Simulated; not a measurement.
# Ba2CaWO6, a composed functional: a self-consistent calculation at fixed positions

Program: an electronic-structure code (development build), plane waves with its own PAW datasets. The cell is strained, with displaced atoms. It was generated, and needn't be a real material.

## Input

Lengths are in Å, energies in eV and positions fractional. Keys for the starting density, mixing and convergence are left out.

```yaml
crystal:
  lattice:
    - [0.115754, 5.980808, 0.095857]
    - [6.083824, 0.115754, 0.044468]
    - [3.068328, 2.980462, -4.113986]
  atoms:
    - { symbol: Ba, position: [0.748288, 0.248289, 0.515535] }
    - { symbol: Ba, position: [0.242758, 0.739509, 0.516195] }
    - { symbol: Ca, position: [0.989281, 0.983029, 0.016699] }
    - { symbol: W, position: [0.488349, 0.482093, 0.018581] }
    - { symbol: O, position: [0.268632, 0.274949, 0.448255] }
    - { symbol: O, position: [0.711787, 0.715308, 0.583737] }
    - { symbol: O, position: [0.264678, 0.23757, 0.014793] }
    - { symbol: O, position: [0.272637, 0.717565, 0.995968] }
    - { symbol: O, position: [0.726408, 0.733334, 0.987969] }
    - { symbol: O, position: [0.743749, 0.297261, 0.976596] }
kpoints:
  mp_grid: { grid: [4, 4, 4], shift: [0.0, 0.5, 0.5] }
magnetization:
  spin_polarized: false
scf:
  occupations: { method: methfessel_paxton, width: 0.0157 }
  lower_state_search: "off"
hamiltonian:
  pseudopotentials: { kind: paw }
  xc: { exchange: r2scan, correlation: pbe }
basis:
  ecutwfc: 500
```

## Result

- Free energy: -27570.7788 eV per cell, -2757.0779 eV per atom (its zero depends on the PAW datasets)
- Energy extrapolated to zero smearing: -27570.7788 eV per cell
- Valence electrons: 80
- k-points at the start of the run: 32
- Spin: not polarised

Electrons near each atom are the smooth valence density's integral over a sphere (radii in Å: Ba 1.40, Ca 1.40, W 1.40, O 0.95). The spheres may overlap, only waves up to 11 Å⁻¹ are summed, and the values aren't ionic charges.

| Atom | Electrons |
|---|---|
| Ba 1 | 7.33 |
| Ba 2 | 7.33 |
| Ca 3 | 8.64 |
| W 4 | 13.84 |
| O 5 | 5.86 |
| O 6 | 5.85 |
| O 7 | 5.72 |
| O 8 | 5.80 |
| O 9 | 5.74 |
| O 10 | 5.82 |

Long-wave Fourier components of the smooth valence density, as the integral over the cell of the density times exp(-iG·r), in electrons:

| h k l | d, Å | Re | Im |
|---|---|---|---|
| 0 1 0 | 4.951 | -8.02 | -0.26 |
| 1 0 0 | 4.937 | -6.79 | -0.33 |
| 0 1 1 | 4.886 | -8.14 | 0.03 |
| 1 0 1 | 4.790 | -9.43 | 0.13 |
| 1 1 1 | 4.345 | 16.5 | 0.15 |
| 1 -1 0 | 4.183 | 16.8 | -0.83 |
| 0 0 1 | 4.182 | 17.2 | 1.06 |
| 1 1 0 | 3.064 | 11.1 | -0.01 |
| 0 2 1 | 3.040 | 11.5 | -0.68 |
| 2 0 1 | 2.988 | 11.0 | 0.03 |
| 1 -1 -1 | 2.977 | 11.4 | 0.71 |
| 1 1 2 | 2.965 | 11.6 | -0.74 |
| 1 -1 1 | 2.939 | 11.3 | -3.35 |
| 1 2 1 | 2.636 | -2.72 | 0.29 |

This state isn't known to be the ground state.
